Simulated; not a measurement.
# S2Cr2, PBE0: a self-consistent calculation at fixed positions

Program: an electronic-structure code (development build), plane waves with its own PAW datasets. The cell is a known structure type with other elements put in, at an estimated volume. It was generated, and needn't be a real material.

## Input

Lengths are in Å, energies in eV and positions fractional. Keys for the starting density, mixing and convergence are left out.

```yaml
crystal:
  lattice:
    - [1.767523, 3.061436, 0.0]
    - [-1.767523, 3.061436, 0.0]
    - [0.0, 0.0, 5.745641]
  atoms:
    - { symbol: S, position: [0.3333, 0.3334, 0.25] }
    - { symbol: S, position: [0.6666, 0.6667, 0.75] }
    - { symbol: Cr, position: [0.0, 0.0, 0.0], spin: 3.0 }
    - { symbol: Cr, position: [0.0, 0.0, 0.5], spin: -3.0 }
kpoints:
  mp_grid: { grid: [4, 4, 2], shift: [0, 0, 0] }
magnetization:
  spin_polarized: true
scf:
  occupations: { method: cold, width: 0.0249 }
hamiltonian:
  pseudopotentials: { kind: paw }
  xc: pbe0
basis:
  ecutwfc: 420
```

## Result

The hybrid ran on the mesh above. Its free energy and density were then corrected to a 6×6×3 mesh, by adding the change that a PBE run showed between the two meshes.

- Free energy: -8562.5213 eV per cell, -2140.6303 eV per atom (its zero depends on the PAW datasets)
- Valence electrons: 40
- Spin: collinear
- Total spin moment of the cell: about 0.0 μB

Electrons near each atom are the smooth valence density's integral over a sphere (radii in Å: S 1.32, Cr 1.40). The spheres may overlap, only waves up to 11 Å⁻¹ are summed, and the values aren't ionic charges. The spin moments are the program's own, from other spheres that don't overlap.

| Atom | Electrons | Spin moment, μB |
|---|---|---|
| S 1 | 5.59 | 0.00 |
| S 2 | 5.59 | 0.00 |
| Cr 3 | 13.24 | 3.32 |
| Cr 4 | 13.24 | -3.32 |

Long-wave Fourier components of the smooth valence density, as its integral over the cell times exp(-iG·r), in electrons:

| h k l | d, Å | Re | Im |
|---|---|---|---|
| 1 0 0 | 3.061 | 16.2 | 0.00 |
| 0 1 0 | 3.061 | 16.2 | 0.00 |
| 1 1 0 | 3.061 | 16.2 | 0.00 |
| 0 0 2 | 2.873 | 13.3 | 0.00 |
| 0 1 1 | 2.702 | -3.71 | 0.00 |
| 0 1 -1 | 2.702 | 3.71 | 0.00 |
| 1 0 1 | 2.702 | -3.71 | 0.00 |
| 1 0 -1 | 2.702 | 3.71 | 0.00 |
| 1 1 1 | 2.702 | 3.83 | 0.00 |
| 1 1 -1 | 2.702 | -3.83 | 0.00 |
| 0 1 2 | 2.095 | 15.0 | 0.00 |
| 0 1 -2 | 2.095 | 15.0 | 0.00 |
| 1 0 2 | 2.095 | 15.0 | 0.00 |
| 1 0 -2 | 2.095 | 15.0 | 0.00 |

This state isn't known to be the ground state. A hybrid can settle in a wrong state on a partly filled d or f shell, so these values are doubtful.
